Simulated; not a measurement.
# NaBeTe3, LDA with spin-orbit coupling: a self-consistent calculation at fixed positions

Program: an electronic-structure code (development build), plane waves with its own PAW datasets. The cell is a known structure type with other elements put in, then strained and with its atoms displaced. It was generated, and needn't be a real material.

## Input

Lengths are in Å, energies in eV and positions fractional. Keys for the starting density, mixing and convergence are left out.

```yaml
crystal:
  lattice:
    - [4.712429, 0.129626, -0.128074]
    - [0.129626, 4.4145, 0.011773]
    - [-0.128074, 0.011773, 4.618484]
  atoms:
    - { symbol: Na, position: [0.452499, 0.502017, 0.506932] }
    - { symbol: Be, position: [0.983005, 0.00218, 0.980992] }
    - { symbol: Te, position: [0.00589, 0.973368, 0.487535] }
    - { symbol: Te, position: [0.494366, 0.996046, 0.011181] }
    - { symbol: Te, position: [0.016481, 0.452944, 0.973686] }
kpoints:
  mp_grid: { grid: [4, 4, 4], shift: [0.0, 0.5, 0.0] }
magnetization:
  noncollinear: true
  spin_orbit: true
scf:
  occupations: { method: fermi_dirac }
hamiltonian:
  pseudopotentials: { kind: paw_fr }
  xc: lda
basis:
  ecutwfc: 420
```

## Result

- Free energy: -22041.7421 eV per cell, -4408.3484 eV per atom (its zero depends on the PAW datasets)
- Energy extrapolated to zero smearing: -22041.6839 eV per cell
- Valence electrons: 59
- k-points at the start of the run: 32
- Spin: spinor wavefunctions, with every site's spin moment under 0.01 μB

Electrons near each atom are the smooth valence density's integral over a sphere (radii in Å: Na 1.40, Be 1.31, Te 1.40). The spheres may overlap, only waves up to 11 Å⁻¹ are summed, and the values aren't ionic charges.

| Atom | Electrons |
|---|---|
| Na 1 | 8.39 |
| Be 2 | 3.08 |
| Te 3 | 14.34 |
| Te 4 | 14.32 |
| Te 5 | 14.46 |

Long-wave Fourier components of the smooth valence density, as its integral over the cell times exp(-iG·r), in electrons:

| h k l | d, Å | Re | Im |
|---|---|---|---|
| 1 0 0 | 4.701 | 6.38 | -4.37 |
| 0 0 1 | 4.613 | 5.85 | 0.69 |
| 0 1 0 | 4.409 | 6.17 | -1.14 |
| 1 0 -1 | 3.387 | -3.27 | -0.31 |
| 1 1 0 | 3.312 | -2.72 | 0.79 |
| 1 0 1 | 3.206 | -2.69 | 2.47 |
| 0 1 1 | 3.200 | -1.14 | -7.63 |
| 0 1 -1 | 3.175 | -2.36 | -1.15 |
| 1 -1 0 | 3.128 | -2.18 | 3.94 |
| 1 1 -1 | 2.734 | -31.3 | -3.92 |
| 1 1 1 | 2.649 | -30.0 | -6.03 |
| 1 -1 -1 | 2.641 | -28.7 | 3.98 |
| 1 -1 1 | 2.540 | -29.3 | 1.87 |
| 2 0 0 | 2.351 | 27.0 | 1.85 |

This state isn't known to be the ground state.
